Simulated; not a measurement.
# La2GeMgO6, PBE: a self-consistent calculation at fixed positions

Program: an electronic-structure code (development build), plane waves with its own PAW datasets. The cell is strained, with displaced atoms. It was generated, and needn't be a real material.

## Input

Lengths are in Å, energies in eV and positions fractional. Keys for the starting density, mixing and convergence are left out.

```yaml
crystal:
  lattice:
    - [2.719084, 1.576522, 4.348944]
    - [-2.651941, 1.572668, 4.308673]
    - [0.030234, -3.102077, 4.311935]
  atoms:
    - { symbol: La, position: [0.738477, 0.78366, 0.766178] }
    - { symbol: Ge, position: [0.523441, 0.521278, 0.49065] }
    - { symbol: Mg, position: [0.990018, 0.036212, 0.011271] }
    - { symbol: O, position: [0.679277, 0.262353, 0.800362] }
    - { symbol: O, position: [0.791411, 0.669694, 0.2723] }
    - { symbol: O, position: [0.248749, 0.79912, 0.695996] }
    - { symbol: O, position: [0.212389, 0.32542, 0.741604] }
    - { symbol: O, position: [0.753268, 0.176411, 0.323587] }
    - { symbol: O, position: [0.295918, 0.756546, 0.216233] }
    - { symbol: La, position: [0.280398, 0.241295, 0.244521] }
kpoints:
  mp_grid: { grid: [4, 4, 4], shift: [0.0, 0.5, 0.5] }
magnetization:
  spin_polarized: false
scf:
  occupations: { method: fermi_dirac }
  lower_state_search: "off"
hamiltonian:
  pseudopotentials: { kind: paw }
  xc: pbe
basis:
  ecutwfc: 420
```

## Result

- Free energy: -22134.6228 eV per cell, -2213.4623 eV per atom (its zero depends on the PAW datasets)
- Energy extrapolated to zero smearing: -22134.6228 eV per cell
- Valence electrons: 82
- k-points at the start of the run: 32
- Spin: not polarised

Electrons near each atom are the smooth valence density's integral over a sphere (radii in Å: La 1.40, Ge 1.40, Mg 1.40, O 0.95). The spheres may overlap, only waves up to 11 Å⁻¹ are summed, and the values aren't ionic charges.

| Atom | Electrons |
|---|---|
| La 1 | 8.35 |
| Ge 2 | 15.48 |
| Mg 3 | 10.62 |
| O 4 | 5.86 |
| O 5 | 5.94 |
| O 6 | 5.80 |
| O 7 | 5.77 |
| O 8 | 5.85 |
| O 9 | 5.79 |
| La 10 | 8.33 |

Long-wave Fourier components of the smooth valence density, as its integral over the cell times exp(-iG·r), in electrons:

| h k l | d, Å | Re | Im |
|---|---|---|---|
| 1 0 0 | 4.409 | -5.70 | 1.85 |
| 0 0 1 | 4.389 | -4.55 | -1.07 |
| 0 1 0 | 4.368 | -2.60 | -0.26 |
| 1 1 1 | 4.323 | -6.59 | 0.71 |
| 1 1 0 | 3.806 | 15.9 | -1.89 |
| 1 0 1 | 3.798 | 16.0 | -1.38 |
| 0 1 1 | 3.755 | 16.1 | -3.39 |
| 1 0 -1 | 2.698 | 12.6 | -0.92 |
| 0 1 -1 | 2.695 | 12.8 | -2.62 |
| 1 -1 0 | 2.685 | 12.5 | 1.37 |
| 2 1 1 | 2.682 | 13.9 | -5.81 |
| 1 1 2 | 2.655 | 14.0 | -4.39 |
| 1 2 1 | 2.649 | 14.2 | -9.00 |
| 1 1 -1 | 2.304 | -0.14 | 1.89 |

This state isn't known to be the ground state.
